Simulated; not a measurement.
# CoSnCd2S4, r2SCAN +U: a self-consistent calculation at fixed positions

Program: an electronic-structure code (development build), plane waves with its own PAW datasets. The cell is a slab in vacuum. It was generated, and needn't be a real material.

## Input

Lengths are in Å, energies in eV and positions fractional. Keys for the starting density, mixing and convergence are left out.

```yaml
crystal:
  lattice:
    - [5.840794, 0.0, 0.0]
    - [-0.041285, -5.839934, 0.0]
    - [0.0, 0.0, 21.12993484]
  atoms:
    - { symbol: Co, position: [0.084911, 0.079348, 0.40311973] }
    - { symbol: Sn, position: [0.540211, 0.571563, 0.40227289] }
    - { symbol: Cd, position: [0.065117, 0.572182, 0.53108393] }
    - { symbol: Cd, position: [0.558764, 0.073603, 0.52946379] }
    - { symbol: S, position: [0.813105, 0.791243, 0.59772711] }
    - { symbol: S, position: [0.309677, 0.821562, 0.47428808] }
    - { symbol: S, position: [0.328082, 0.310484, 0.59598608] }
    - { symbol: S, position: [0.847995, 0.323633, 0.46792343] }
kpoints:
  mp_grid: { grid: [3, 3, 1], shift: [0.5, 0.5, 0.0] }
magnetization:
  spin_polarized: false
scf:
  occupations: { method: fermi_dirac }
  lower_state_search: "off"
hamiltonian:
  pseudopotentials: { kind: paw }
  xc: r2scan
  hubbard:
    projectors: all-electron-ortho-atomic
    sites: [{ species: Co, l: d, u_eff: 2.23 }]
efield:
  axis: 3
  dipole_correction: true
basis:
  ecutwfc: 500
```

## Result

- Free energy: -31324.5081 eV per cell, -3915.5635 eV per atom (its zero depends on the PAW datasets)
- Energy extrapolated to zero smearing: -31324.4162 eV per cell
- Valence electrons: 95
- k-points at the start of the run: 5
- Spin: not polarised

Electrons near each atom are the smooth valence density's integral over a sphere (radii in Å: Co 1.39, Sn 1.40, Cd 1.40, S 1.32). The spheres may overlap, only waves up to 11 Å⁻¹ are summed, and the values aren't ionic charges.

| Atom | Electrons |
|---|---|
| Co 1 | 16.00 |
| Sn 2 | 12.03 |
| Cd 3 | 18.97 |
| Cd 4 | 18.85 |
| S 5 | 5.09 |
| S 6 | 5.48 |
| S 7 | 5.12 |
| S 8 | 5.38 |

Eigenvalues of the Hubbard occupation matrices (for one spin):

- Co 1 3d: 0.18 0.81 0.98 0.99 0.99

Long-wave Fourier components of the smooth valence density, as its integral over the cell times exp(-iG·r), in electrons:

| h k l | d, Å | Re | Im |
|---|---|---|---|
| 0 0 1 | 21.130 | -85.2 | -5.31 |
| 0 0 2 | 10.565 | 60.2 | 6.92 |
| 0 0 3 | 7.043 | -29.7 | -2.81 |
| 1 0 0 | 5.841 | 2.30 | -5.90 |
| 0 1 0 | 5.840 | 2.29 | -2.26 |
| 1 0 1 | 5.630 | -4.72 | 3.66 |
| 1 0 -1 | 5.630 | 0.60 | 6.52 |
| 0 1 1 | 5.629 | -3.66 | -0.08 |
| 0 1 -1 | 5.629 | -0.35 | 3.96 |
| 0 0 4 | 5.282 | 4.51 | -6.54 |
| 1 0 2 | 5.112 | 5.56 | -0.29 |
| 1 0 -2 | 5.112 | -2.99 | -5.53 |
| 0 1 2 | 5.111 | 3.93 | 2.51 |
| 0 1 -2 | 5.111 | -1.63 | -4.53 |

This state isn't known to be the ground state.
